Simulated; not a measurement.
# Cs3Cl6Sc, r2SCAN: a self-consistent calculation at fixed positions

Program: an electronic-structure code (development build), plane waves with its own PAW datasets. The cell is strained, with displaced atoms. It was generated, and needn't be a real material.

## Input

Lengths are in Å, energies in eV and positions fractional. Keys for the starting density, mixing and convergence are left out.

```yaml
crystal:
  lattice:
    - [0.073544, 5.73516, 5.536077]
    - [5.524152, 0.056, 5.553622]
    - [5.592803, 5.821356, -0.012651]
  atoms:
    - { symbol: Cs, position: [0.203584, 0.279804, 0.270454] }
    - { symbol: Cs, position: [0.770803, 0.771559, 0.723116] }
    - { symbol: Cs, position: [0.536324, 0.495452, 0.493043] }
    - { symbol: Cl, position: [0.266907, 0.779634, 0.768776] }
    - { symbol: Cl, position: [0.76875, 0.23917, 0.804926] }
    - { symbol: Cl, position: [0.755127, 0.249423, 0.226352] }
    - { symbol: Cl, position: [0.238099, 0.741561, 0.231366] }
    - { symbol: Cl, position: [0.747524, 0.767153, 0.265516] }
    - { symbol: Cl, position: [0.267966, 0.162516, 0.757443] }
    - { symbol: Sc, position: [0.958956, 0.001057, 0.032481] }
kpoints:
  mp_grid: { grid: [3, 3, 3], shift: [0.5, 0.5, 0.5] }
magnetization:
  spin_polarized: false
scf:
  occupations: { method: fermi_dirac, width: 0.0572 }
  lower_state_search: "off"
hamiltonian:
  pseudopotentials: { kind: paw }
  xc: r2scan
basis:
  ecutwfc: 500
```

## Result

- Free energy: -25721.3953 eV per cell, -2572.1395 eV per atom (its zero depends on the PAW datasets)
- Energy extrapolated to zero smearing: -25721.3953 eV per cell
- Valence electrons: 80
- k-points at the start of the run: 14
- Spin: not polarised

Electrons near each atom are the smooth valence density's integral over a sphere (radii in Å: Cs 1.40, Cl 1.28, Sc 1.40). The spheres may overlap, only waves up to 11 Å⁻¹ are summed, and the values aren't ionic charges.

| Atom | Electrons |
|---|---|
| Cs 1 | 6.66 |
| Cs 2 | 6.66 |
| Cs 3 | 6.80 |
| Cl 4 | 6.23 |
| Cl 5 | 6.26 |
| Cl 6 | 6.28 |
| Cl 7 | 6.21 |
| Cl 8 | 6.30 |
| Cl 9 | 6.23 |
| Sc 10 | 9.37 |

Long-wave Fourier components of the smooth valence density, as its integral over the cell times exp(-iG·r), in electrons:

| h k l | d, Å | Re | Im |
|---|---|---|---|
| 0 0 1 | 6.535 | 4.32 | -2.36 |
| 1 1 1 | 6.516 | 12.6 | 1.02 |
| 0 1 0 | 6.431 | 7.17 | 0.62 |
| 1 0 0 | 6.405 | 4.97 | 3.87 |
| 1 0 1 | 5.749 | 15.0 | -2.54 |
| 1 1 0 | 5.551 | 14.5 | -1.40 |
| 0 1 1 | 5.520 | 13.6 | 2.23 |
| 1 1 2 | 4.033 | 13.6 | 0.89 |
| 0 1 -1 | 4.004 | 12.6 | -5.62 |
| 2 1 1 | 3.983 | 11.2 | -0.90 |
| 1 -1 0 | 3.933 | 9.66 | 1.15 |
| 1 2 1 | 3.916 | 13.8 | -2.78 |
| 1 0 -1 | 3.912 | 9.87 | 4.08 |
| 1 0 2 | 3.472 | 1.82 | 0.65 |

This state isn't known to be the ground state.
